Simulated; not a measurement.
# Pb2Th2, r2SCAN: a self-consistent calculation at fixed positions

Program: an electronic-structure code (development build), plane waves with its own PAW datasets. The cell is a crystal's, with a point defect. It was generated, and needn't be a real material.

## Input

Lengths are in Å, energies in eV and positions fractional. Keys for the starting density, mixing and convergence are left out.

```yaml
crystal:
  lattice:
    - [4.481528, -0.037268, -5.571708]
    - [-0.016765, 4.49593, 0.01651]
    - [4.480006, 0.003738, 5.570483]
  atoms:
    - { symbol: Pb, position: [0.071911, 0.471676, 0.486508] }
    - { symbol: Th, position: [0.561422, 0.416742, 0.976558] }
    - { symbol: Th, position: [0.976157, 0.937734, 0.031438] }
    - { symbol: Pb, position: [0.413646, 0.938042, 0.45903] }
kpoints:
  mp_grid: { grid: [3, 4, 3], shift: [0.5, 0.5, 0.5] }
magnetization:
  spin_polarized: false
scf:
  occupations: { method: fermi_dirac, width: 0.0423 }
  lower_state_search: "off"
hamiltonian:
  pseudopotentials: { kind: paw }
  xc: r2scan
basis:
  ecutwfc: 500
```

## Result

- Free energy: -50326.4155 eV per cell, -12581.6039 eV per atom (its zero depends on the PAW datasets)
- Energy extrapolated to zero smearing: -50326.4021 eV per cell
- Valence electrons: 52
- k-points at the start of the run: 18
- Spin: not polarised

Electrons near each atom are the smooth valence density's integral over a sphere (radii in Å: Pb 1.40, Th 1.40). The spheres may overlap, only waves up to 11 Å⁻¹ are summed, and the values aren't ionic charges.

| Atom | Electrons |
|---|---|
| Pb 1 | 11.89 |
| Th 2 | 8.30 |
| Th 3 | 8.32 |
| Pb 4 | 11.89 |

Long-wave Fourier components of the smooth valence density, as its integral over the cell times exp(-iG·r), in electrons:

| h k l | d, Å | Re | Im |
|---|---|---|---|
| 1 0 0 | 6.984 | 1.15 | -6.66 |
| 0 0 1 | 6.982 | -5.68 | -4.67 |
| 1 0 -1 | 5.571 | 1.82 | 16.2 |
| 0 1 0 | 4.496 | -0.18 | 1.30 |
| 1 0 1 | 4.481 | -2.24 | 12.5 |
| 1 -1 0 | 3.798 | -8.17 | -1.45 |
| 0 1 -1 | 3.782 | -0.53 | 0.76 |
| 0 1 1 | 3.778 | 2.65 | -5.53 |
| 1 1 0 | 3.762 | -4.59 | -1.45 |
| 1 -1 -1 | 3.511 | 22.3 | -10.9 |
| 2 0 0 | 3.492 | 17.0 | -1.01 |
| 0 0 2 | 3.491 | 25.4 | 5.13 |
| 1 1 -1 | 3.486 | 23.0 | 5.52 |
| 2 0 -1 | 3.431 | -3.75 | -0.56 |

This state isn't known to be the ground state.
